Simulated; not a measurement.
# Pd2Tl4, a composed functional: a self-consistent calculation at fixed positions

Program: an electronic-structure code (development build), plane waves with its own PAW datasets. The cell is strained, with displaced atoms. It was generated, and needn't be a real material.

## Input

Lengths are in Å, energies in eV and positions fractional. Keys for the starting density, mixing and convergence are left out.

```yaml
crystal:
  lattice:
    - [-3.302186, 3.310013, 2.843111]
    - [3.273258, -3.334373, 2.837776]
    - [3.314983, 3.347169, -2.871556]
  atoms:
    - { symbol: Pd, position: [0.231513, 0.265288, 0.088951] }
    - { symbol: Pd, position: [0.817671, 0.785734, 0.982667] }
    - { symbol: Tl, position: [0.662094, 0.137934, 0.829768] }
    - { symbol: Tl, position: [0.098727, 0.255321, 0.426187] }
    - { symbol: Tl, position: [0.374049, 0.863428, 0.162071] }
    - { symbol: Tl, position: [0.929681, 0.733113, 0.527403] }
kpoints:
  mp_grid: { grid: [4, 4, 4], shift: [0.0, 0.0, 0.0] }
magnetization:
  spin_polarized: false
scf:
  occupations: { method: fermi_dirac }
  lower_state_search: "off"
hamiltonian:
  pseudopotentials: { kind: paw }
  xc: { exchange: r2scan, correlation: pbesol }
basis:
  ecutwfc: 500
```

## Result

- Free energy: -59876.7050 eV per cell, -9979.4508 eV per atom (its zero depends on the PAW datasets)
- Energy extrapolated to zero smearing: -59876.6612 eV per cell
- Valence electrons: 88
- k-points at the start of the run: 36
- Spin: not polarised

Electrons near each atom are the smooth valence density's integral over a sphere (radii in Å: Pd 1.40, Tl 1.40). The spheres may overlap, only waves up to 11 Å⁻¹ are summed, and the values aren't ionic charges.

| Atom | Electrons |
|---|---|
| Pd 1 | 17.94 |
| Pd 2 | 17.76 |
| Tl 3 | 11.41 |
| Tl 4 | 11.85 |
| Tl 5 | 11.41 |
| Tl 6 | 11.39 |

Long-wave Fourier components of the smooth valence density, as its integral over the cell times exp(-iG·r), in electrons:

| h k l | d, Å | Re | Im |
|---|---|---|---|
| 0 0 1 | 4.691 | 19.0 | -8.74 |
| 1 -1 0 | 4.674 | 18.5 | 1.21 |
| 0 1 -1 | 4.339 | 12.1 | 0.15 |
| 1 0 -1 | 4.324 | 11.3 | 3.08 |
| 1 0 0 | 4.303 | 12.2 | -1.33 |
| 0 1 0 | 4.280 | 12.6 | -0.39 |
| 1 -1 1 | 3.329 | 14.0 | -4.83 |
| 1 -1 -1 | 3.294 | 3.65 | 8.79 |
| 1 1 -1 | 2.840 | 4.83 | -2.24 |
| 0 1 -2 | 2.649 | -5.71 | 6.66 |
| 1 0 -2 | 2.637 | 32.1 | 1.32 |
| 1 -2 1 | 2.633 | 19.3 | -0.70 |
| 2 -1 0 | 2.626 | 26.0 | -5.05 |
| 1 0 1 | 2.623 | -24.3 | 0.85 |

This state isn't known to be the ground state.
